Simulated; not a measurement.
# As3NF3, PBE: a self-consistent calculation at fixed positions

Program: an electronic-structure code (development build), plane waves with its own PAW datasets. The cell is a known structure type with other elements put in, at an estimated volume. It was generated, and needn't be a real material.

## Input

Lengths are in Å, energies in eV and positions fractional. Keys for the starting density, mixing and convergence are left out.

```yaml
crystal:
  lattice:
    - [4.411953, 0.0, 0.0]
    - [0.0, 4.411953, 0.0]
    - [0.0, 0.0, 4.411953]
  atoms:
    - { symbol: As, position: [0.0, 0.5, 0.5] }
    - { symbol: As, position: [0.5, 0.0, 0.5] }
    - { symbol: As, position: [0.5, 0.5, 0.0] }
    - { symbol: "N", position: [0.5, 0.5, 0.5] }
    - { symbol: F, position: [0.5, 0.0, 0.0] }
    - { symbol: F, position: [0.0, 0.5, 0.0] }
    - { symbol: F, position: [0.0, 0.0, 0.5] }
kpoints:
  mp_grid: { grid: [4, 4, 4], shift: [0.5, 0.5, 0.5] }
magnetization:
  spin_polarized: false
scf:
  occupations: { method: fermi_dirac }
  lower_state_search: "off"
hamiltonian:
  pseudopotentials: { kind: paw }
  xc: pbe
basis:
  ecutwfc: 420
```

## Result

- Free energy: -17369.2588 eV per cell, -2481.3227 eV per atom (its zero depends on the PAW datasets)
- Energy extrapolated to zero smearing: -17369.1755 eV per cell
- Valence electrons: 71
- k-points at the start of the run: 4
- Spin: not polarised

Electrons near each atom are the smooth valence density's integral over a sphere (radii in Å: As 1.40, N 1.02, F 0.96). The spheres may overlap, only waves up to 11 Å⁻¹ are summed, and the values aren't ionic charges.

| Atom | Electrons |
|---|---|
| As 1 | 14.01 |
| As 2 | 14.01 |
| As 3 | 14.01 |
| N 4 | 4.81 |
| F 5 | 6.70 |
| F 6 | 6.70 |
| F 7 | 6.70 |

Long-wave Fourier components of the smooth valence density, as its integral over the cell times exp(-iG·r), in electrons:

| h k l | d, Å | Re | Im |
|---|---|---|---|
| 0 0 1 | 4.412 | -10.0 | 0.00 |
| 0 1 0 | 4.412 | -10.0 | 0.00 |
| 1 0 0 | 4.412 | -10.0 | 0.00 |
| 0 1 1 | 3.120 | -12.2 | 0.00 |
| 0 1 -1 | 3.120 | -12.2 | 0.00 |
| 1 0 1 | 3.120 | -12.2 | 0.00 |
| 1 0 -1 | 3.120 | -12.2 | 0.00 |
| 1 1 0 | 3.120 | -12.2 | 0.00 |
| 1 -1 0 | 3.120 | -12.2 | 0.00 |
| 1 1 1 | 2.547 | 9.06 | 0.00 |
| 1 1 -1 | 2.547 | 9.06 | 0.00 |
| 1 -1 1 | 2.547 | 9.06 | 0.00 |
| 1 -1 -1 | 2.547 | 9.06 | 0.00 |
| 0 0 2 | 2.206 | 39.2 | 0.00 |

This state isn't known to be the ground state.
